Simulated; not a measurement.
# Sm2Pb2Ge6Au2Sn2Ca2, PBE: a self-consistent calculation at fixed positions

Program: an electronic-structure code (development build), plane waves with its own PAW datasets. The cell is a stack of two films. It was generated, and needn't be a real material.

## Input

Lengths are in Å, energies in eV and positions fractional. Keys for the starting density, mixing and convergence are left out.

```yaml
crystal:
  lattice:
    - [4.466463, -0.098252, -0.002804]
    - [2.114518, 5.374568, 0.020397]
    - [-0.009136, 0.058792, 14.729465]
  atoms:
    - { symbol: Sm, position: [0.448319, 0.609594, 0.035113] }
    - { symbol: Sm, position: [0.584204, 0.28328, 0.336781] }
    - { symbol: Pb, position: [0.873832, 0.729384, 0.229283] }
    - { symbol: Pb, position: [0.013216, 0.411442, 0.535848] }
    - { symbol: Ge, position: [0.06182, 0.345787, 0.161213] }
    - { symbol: Ge, position: [0.234392, 0.014706, 0.464053] }
    - { symbol: Ge, position: [0.695139, 0.055475, 0.113184] }
    - { symbol: Ge, position: [0.879963, 0.727846, 0.400645] }
    - { symbol: Ge, position: [0.295834, 0.890756, 0.263353] }
    - { symbol: Ge, position: [0.445328, 0.564233, 0.563257] }
    - { symbol: Au, position: [0.903928, 0.451371, 0.905894] }
    - { symbol: Au, position: [0.091271, 0.039187, 0.750016] }
    - { symbol: Sn, position: [0.491716, 0.265916, 0.697397] }
    - { symbol: Sn, position: [0.319198, 0.614871, 0.828386] }
    - { symbol: Ca, position: [0.783858, 0.655188, 0.696505] }
    - { symbol: Ca, position: [0.628326, 0.022655, 0.890221] }
kpoints:
  mp_grid: { grid: [4, 4, 2], shift: [0.5, 0.5, 0.0] }
magnetization:
  spin_polarized: false
scf:
  occupations: { method: fermi_dirac }
  lower_state_search: "off"
hamiltonian:
  pseudopotentials: { kind: paw }
  xc: pbe
basis:
  ecutwfc: 420
```

## Result

- Free energy: -108038.7645 eV per cell, -6752.4228 eV per atom (its zero depends on the PAW datasets)
- Energy extrapolated to zero smearing: -108037.9093 eV per cell
- Valence electrons: 230
- k-points at the start of the run: 16
- Spin: not polarised

Electrons near each atom are the smooth valence density's integral over a sphere (radii in Å: Sm 1.40, Pb 1.40, Ge 1.40, Au 1.40, Sn 1.40, Ca 1.40). The spheres may overlap, only waves up to 11 Å⁻¹ are summed, and the values aren't ionic charges.

| Atom | Electrons |
|---|---|
| Sm 1 | 13.78 |
| Sm 2 | 13.68 |
| Pb 3 | 12.70 |
| Pb 4 | 12.61 |
| Ge 5 | 13.06 |
| Ge 6 | 12.92 |
| Ge 7 | 12.90 |
| Ge 8 | 12.99 |
| Ge 9 | 13.15 |
| Ge 10 | 13.35 |
| Au 11 | 18.00 |
| Au 12 | 18.04 |
| Sn 13 | 12.61 |
| Sn 14 | 12.66 |
| Ca 15 | 8.80 |
| Ca 16 | 8.53 |

Long-wave Fourier components of the smooth valence density, as its integral over the cell times exp(-iG·r), in electrons:

| h k l | d, Å | Re | Im |
|---|---|---|---|
| 0 0 1 | 14.729 | -3.33 | 2.01 |
| 0 0 2 | 7.365 | -19.2 | 6.32 |
| 0 1 0 | 5.420 | -16.4 | 2.86 |
| 0 1 1 | 5.099 | 5.86 | -14.9 |
| 0 1 -1 | 5.073 | -13.9 | 13.3 |
| 0 0 3 | 4.910 | -18.1 | -4.03 |
| 0 1 2 | 4.382 | -36.3 | 4.89 |
| 0 1 -2 | 4.348 | -14.8 | -2.96 |
| 1 0 0 | 4.192 | 4.90 | -1.00 |
| 1 1 0 | 4.065 | -0.78 | -9.28 |
| 1 0 -1 | 4.036 | -10.9 | 17.0 |
| 1 0 1 | 4.028 | 7.39 | 11.7 |
| 1 1 1 | 3.920 | 9.65 | 18.2 |
| 1 1 -1 | 3.916 | -8.25 | -11.6 |

This state isn't known to be the ground state.
